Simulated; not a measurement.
# Ni5Eu, PBE: a self-consistent calculation at fixed positions

Program: an electronic-structure code (development build), plane waves with its own PAW datasets. The cell is strained, with displaced atoms. It was generated, and needn't be a real material.

## Input

Lengths are in Å, energies in eV and positions fractional. Keys for the starting density, mixing and convergence are left out.

```yaml
crystal:
  lattice:
    - [2.614441, 4.507132, 0.073365]
    - [-2.42705, 4.398942, 0.025195]
    - [0.038487, 0.045466, 4.039666]
  atoms:
    - { symbol: Ni, position: [0.341169, 0.316892, 0.009624] }
    - { symbol: Ni, position: [0.683899, 0.665686, 0.005031] }
    - { symbol: Eu, position: [0.998924, 0.005688, 0.970709] }
    - { symbol: Ni, position: [0.502426, 0.512947, 0.52031] }
    - { symbol: Ni, position: [0.507285, 0.022017, 0.500784] }
    - { symbol: Ni, position: [0.017608, 0.510416, 0.495167] }
kpoints:
  mp_grid: { grid: [4, 4, 5], shift: [0.5, 0.5, 0.5] }
magnetization:
  spin_polarized: true
scf:
  occupations: { method: fermi_dirac }
hamiltonian:
  pseudopotentials: { kind: paw }
  xc: pbe
basis:
  ecutwfc: 420
```

## Result

- Free energy: -37965.9824 eV per cell, -6327.6637 eV per atom (its zero depends on the PAW datasets)
- Energy extrapolated to zero smearing: -37965.8041 eV per cell
- Valence electrons: 107
- k-points at the start of the run: 40
- Spin: collinear
- Total spin moment of the cell: about 4.6 μB

Electrons near each atom are the smooth valence density's integral over a sphere (radii in Å: Ni 1.38, Eu 1.40). The spheres may overlap, only waves up to 11 Å⁻¹ are summed, and the values aren't ionic charges. The spin moments are the program's own, from other spheres that don't overlap.

| Atom | Electrons | Spin moment, μB |
|---|---|---|
| Ni 1 | 17.70 | -0.46 |
| Ni 2 | 17.65 | -0.44 |
| Eu 3 | 14.81 | 6.52 |
| Ni 4 | 17.65 | -0.49 |
| Ni 5 | 17.75 | -0.48 |
| Ni 6 | 17.70 | -0.49 |

Long-wave Fourier components of the smooth valence density, as its integral over the cell times exp(-iG·r), in electrons:

| h k l | d, Å | Re | Im |
|---|---|---|---|
| 1 0 0 | 4.465 | -17.9 | 0.49 |
| 1 1 0 | 4.449 | -20.4 | 4.18 |
| 0 1 0 | 4.307 | -17.4 | -1.09 |
| 0 0 1 | 4.038 | -3.29 | 2.36 |
| 1 0 1 | 3.037 | 9.95 | 1.98 |
| 1 1 1 | 3.023 | 8.13 | 1.05 |
| 1 1 -1 | 2.958 | 6.73 | -7.97 |
| 1 0 -1 | 2.955 | 10.5 | 1.60 |
| 0 1 -1 | 2.954 | 10.9 | -2.15 |
| 0 1 1 | 2.938 | 10.0 | -0.05 |
| 2 1 0 | 2.604 | 20.9 | -0.65 |
| 1 -1 0 | 2.519 | 20.2 | -2.72 |
| 1 2 0 | 2.510 | 20.6 | 3.38 |
| 2 0 0 | 2.233 | 28.4 | -1.83 |

This state isn't known to be the ground state.
